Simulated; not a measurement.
# Cl4Be2, LDA: a self-consistent calculation at fixed positions

Program: an electronic-structure code (development build), plane waves with its own PAW datasets. The cell is disordered. It was generated, and needn't be a real material.

## Input

Lengths are in Å, energies in eV and positions fractional. Keys for the starting density, mixing and convergence are left out.

```yaml
crystal:
  lattice:
    - [4.392329, -0.563158, -0.033566]
    - [0.238353, 5.911204, 0.042639]
    - [-0.110687, 1.094809, 5.431333]
  atoms:
    - { symbol: Cl, position: [0.679874, 0.866982, 0.118567] }
    - { symbol: Cl, position: [0.767142, 0.654512, 0.643967] }
    - { symbol: Cl, position: [0.284341, 0.328812, 0.886268] }
    - { symbol: Cl, position: [0.748169, 0.159629, 0.63001] }
    - { symbol: Be, position: [0.215384, 0.03086, 0.363898] }
    - { symbol: Be, position: [0.1538, 0.559548, 0.273652] }
kpoints:
  mp_grid: { grid: [4, 3, 4], shift: [0.5, 0.0, 0.5] }
magnetization:
  spin_polarized: false
scf:
  occupations: { method: gaussian, width: 0.0319 }
  lower_state_search: "off"
hamiltonian:
  pseudopotentials: { kind: paw }
  xc: lda
basis:
  ecutwfc: 420
```

## Result

- Free energy: -4349.4020 eV per cell, -724.9003 eV per atom (its zero depends on the PAW datasets)
- Energy extrapolated to zero smearing: -4349.3993 eV per cell
- Valence electrons: 32
- k-points at the start of the run: 24
- Spin: not polarised

Electrons near each atom are the smooth valence density's integral over a sphere (radii in Å: Cl 1.28, Be 1.31). The spheres may overlap, only waves up to 11 Å⁻¹ are summed, and the values aren't ionic charges.

| Atom | Electrons |
|---|---|
| Cl 1 | 6.03 |
| Cl 2 | 6.01 |
| Cl 3 | 6.02 |
| Cl 4 | 5.99 |
| Be 5 | 0.84 |
| Be 6 | 0.81 |

Long-wave Fourier components of the smooth valence density, as its integral over the cell times exp(-iG·r), in electrons:

| h k l | d, Å | Re | Im |
|---|---|---|---|
| 0 1 0 | 5.774 | 1.02 | -0.68 |
| 0 0 1 | 5.422 | 0.27 | 6.66 |
| 0 1 1 | 4.418 | 5.60 | -4.39 |
| 1 0 0 | 4.409 | -2.17 | 8.46 |
| 1 -1 0 | 3.644 | 5.28 | 4.48 |
| 0 1 -1 | 3.609 | -4.35 | 3.22 |
| 1 0 -1 | 3.482 | -0.65 | -6.16 |
| 1 1 0 | 3.379 | -7.20 | 4.06 |
| 1 0 1 | 3.363 | -3.87 | -4.59 |
| 1 -1 -1 | 3.269 | 2.17 | 2.29 |
| 1 1 1 | 2.991 | -5.28 | 2.51 |
| 0 2 0 | 2.887 | -4.39 | -0.33 |
| 1 -1 1 | 2.828 | 5.32 | 4.19 |
| 0 2 1 | 2.791 | 4.46 | 5.12 |

This state isn't known to be the ground state.
